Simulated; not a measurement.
# ScBr4, CAM-B3LYP: a self-consistent calculation at fixed positions

Program: an electronic-structure code (development build), plane waves with its own PAW datasets. The system is an isolated atom, molecule or cluster in a periodic box.

## Input

Lengths are in Å, energies in eV and positions fractional. Keys for the starting density, mixing and convergence are left out.

```yaml
crystal:
  lattice:
    - [10.940272, 0.0, 0.0]
    - [0.0, 10.940272, 0.0]
    - [0.0, 0.0, 10.940272]
  atoms:
    - { symbol: Sc, position: [0.5, 0.5, 0.5] }
    - { symbol: Br, position: [0.646087028, 0.646087028, 0.646087028] }
    - { symbol: Br, position: [0.646087028, 0.353912972, 0.353912972] }
    - { symbol: Br, position: [0.353912972, 0.646087028, 0.353912972] }
    - { symbol: Br, position: [0.353912972, 0.353912972, 0.646087028] }
kpoints:
  mp_grid: { grid: [1, 1, 1], shift: [0, 0, 0] }
magnetization:
  spin_polarized: true
scf:
  occupations: { method: fermi_dirac }
hamiltonian:
  pseudopotentials: { kind: paw }
  xc: cam_b3lyp
basis:
  ecutwfc: 420
```

## Result

- Free energy: -13333.9510 eV per cell, -2666.7902 eV per atom (its zero depends on the PAW datasets)
- Energy extrapolated to zero smearing: -13333.9509 eV per cell
- Valence electrons: 39
- k-points at the start of the run: 1
- Spin: collinear
- Total spin moment of the cell: about -1.0 μB

Electrons near each atom are the smooth valence density's integral over a sphere (radii in Å: Sc 1.40, Br 1.40). The spheres may overlap, only waves up to 11 Å⁻¹ are summed, and the values aren't ionic charges. The spin moments are the program's own, from other spheres that don't overlap.

| Atom | Electrons | Spin moment, μB |
|---|---|---|
| Sc 1 | 9.04 | 0.06 |
| Br 2 | 5.91 | -0.28 |
| Br 3 | 5.91 | -0.28 |
| Br 4 | 5.91 | -0.28 |
| Br 5 | 6.00 | 0.00 |

Long-wave Fourier components of the smooth valence density, as its integral over the cell times exp(-iG·r), in electrons:

| h k l | d, Å | Re | Im |
|---|---|---|---|
| 0 0 1 | 10.940 | -26.1 | 0.13 |
| 0 1 0 | 10.940 | -26.1 | -0.13 |
| 1 0 0 | 10.940 | -26.1 | -0.13 |
| 0 1 1 | 7.736 | 18.7 | 0.00 |
| 0 1 -1 | 7.736 | 18.4 | 0.17 |
| 1 0 1 | 7.736 | 18.7 | 0.00 |
| 1 0 -1 | 7.736 | 18.4 | 0.17 |
| 1 1 0 | 7.736 | 18.4 | 0.17 |
| 1 -1 0 | 7.736 | 18.7 | 0.00 |
| 1 1 1 | 6.316 | -14.2 | -11.6 |
| 1 1 -1 | 6.316 | -13.9 | 11.3 |
| 1 -1 1 | 6.316 | -14.2 | 11.6 |
| 1 -1 -1 | 6.316 | -14.2 | -11.6 |
| 0 0 2 | 5.470 | 3.03 | -0.07 |

This state isn't known to be the ground state.
